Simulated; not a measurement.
# Sr6Ga2N6, r2SCAN: a self-consistent calculation at fixed positions

Program: an electronic-structure code (development build), plane waves with its own PAW datasets. The cell is a known structure type with other elements put in, at an estimated volume, with no exact symmetry. It was generated, and needn't be a real material.

## Input

Lengths are in Å, energies in eV and positions fractional. Keys for the starting density, mixing and convergence are left out.

```yaml
crystal:
  lattice:
    - [7.14148753, -0.06871538, -0.08361254]
    - [-3.63025246, 6.74916937, 0.26317481]
    - [-0.05964459, 0.18234106, 5.14367651]
  atoms:
    - { symbol: Sr, position: [0.360536, 0.25528, 0.256653] }
    - { symbol: Sr, position: [0.066749, 0.348657, 0.741254] }
    - { symbol: Sr, position: [0.712501, 0.080359, 0.241618] }
    - { symbol: Sr, position: [0.623664, 0.700574, 0.794392] }
    - { symbol: Sr, position: [0.918755, 0.641241, 0.25474] }
    - { symbol: Sr, position: [0.261663, 0.909589, 0.762214] }
    - { symbol: Ga, position: [0.317281, 0.65787, 0.27632] }
    - { symbol: Ga, position: [0.673535, 0.34529, 0.732224] }
    - { symbol: "N", position: [0.09515, 0.416813, 0.271624] }
    - { symbol: "N", position: [0.701723, 0.092056, 0.719407] }
    - { symbol: "N", position: [0.568482, 0.701973, 0.247971] }
    - { symbol: "N", position: [0.915852, 0.600723, 0.746327] }
    - { symbol: "N", position: [0.29755, 0.911662, 0.272595] }
    - { symbol: "N", position: [0.356233, 0.308547, 0.773608] }
kpoints:
  mp_grid: { grid: [3, 3, 4], shift: [0.5, 0.5, 0.0] }
magnetization:
  spin_polarized: false
scf:
  occupations: { method: fermi_dirac }
  lower_state_search: "off"
hamiltonian:
  pseudopotentials: { kind: paw }
  xc: r2scan
basis:
  ecutwfc: 500
```

## Result

- Free energy: -31227.9618 eV per cell, -2230.5687 eV per atom (its zero depends on the PAW datasets)
- Energy extrapolated to zero smearing: -31227.9603 eV per cell
- Valence electrons: 116
- k-points at the start of the run: 19
- Spin: not polarised

Electrons near each atom are the smooth valence density's integral over a sphere (radii in Å: Sr 1.40, Ga 1.40, N 1.02). The spheres may overlap, only waves up to 11 Å⁻¹ are summed, and the values aren't ionic charges.

| Atom | Electrons |
|---|---|
| Sr 1 | 8.19 |
| Sr 2 | 8.39 |
| Sr 3 | 8.19 |
| Sr 4 | 8.20 |
| Sr 5 | 8.24 |
| Sr 6 | 8.17 |
| Ga 7 | 13.69 |
| Ga 8 | 12.58 |
| N 9 | 4.93 |
| N 10 | 4.76 |
| N 11 | 5.03 |
| N 12 | 4.86 |
| N 13 | 4.84 |
| N 14 | 4.76 |

Long-wave Fourier components of the smooth valence density, as the integral over the cell of the density times exp(-iG·r), in electrons:

| h k l | d, Å | Re | Im |
|---|---|---|---|
| 0 1 0 | 6.702 | -15.0 | 0.29 |
| 1 -1 0 | 6.347 | -15.2 | -0.18 |
| 1 0 0 | 6.256 | -11.3 | -2.50 |
| 0 0 1 | 5.134 | -2.64 | -0.30 |
| 0 1 1 | 4.216 | 18.2 | -0.40 |
| 1 -1 -1 | 4.097 | -10.8 | -3.13 |
| 1 0 1 | 3.993 | -18.1 | 3.26 |
| 0 1 -1 | 3.948 | -15.6 | 3.26 |
| 1 0 -1 | 3.945 | 16.1 | -0.47 |
| 1 -1 1 | 3.894 | 19.4 | 2.14 |
| 1 -2 0 | 3.817 | -2.70 | -0.02 |
| 1 1 0 | 3.758 | -2.63 | -1.23 |
| 2 -1 0 | 3.570 | -5.32 | -3.00 |
| 0 2 0 | 3.351 | -14.2 | -2.38 |

This state isn't known to be the ground state.
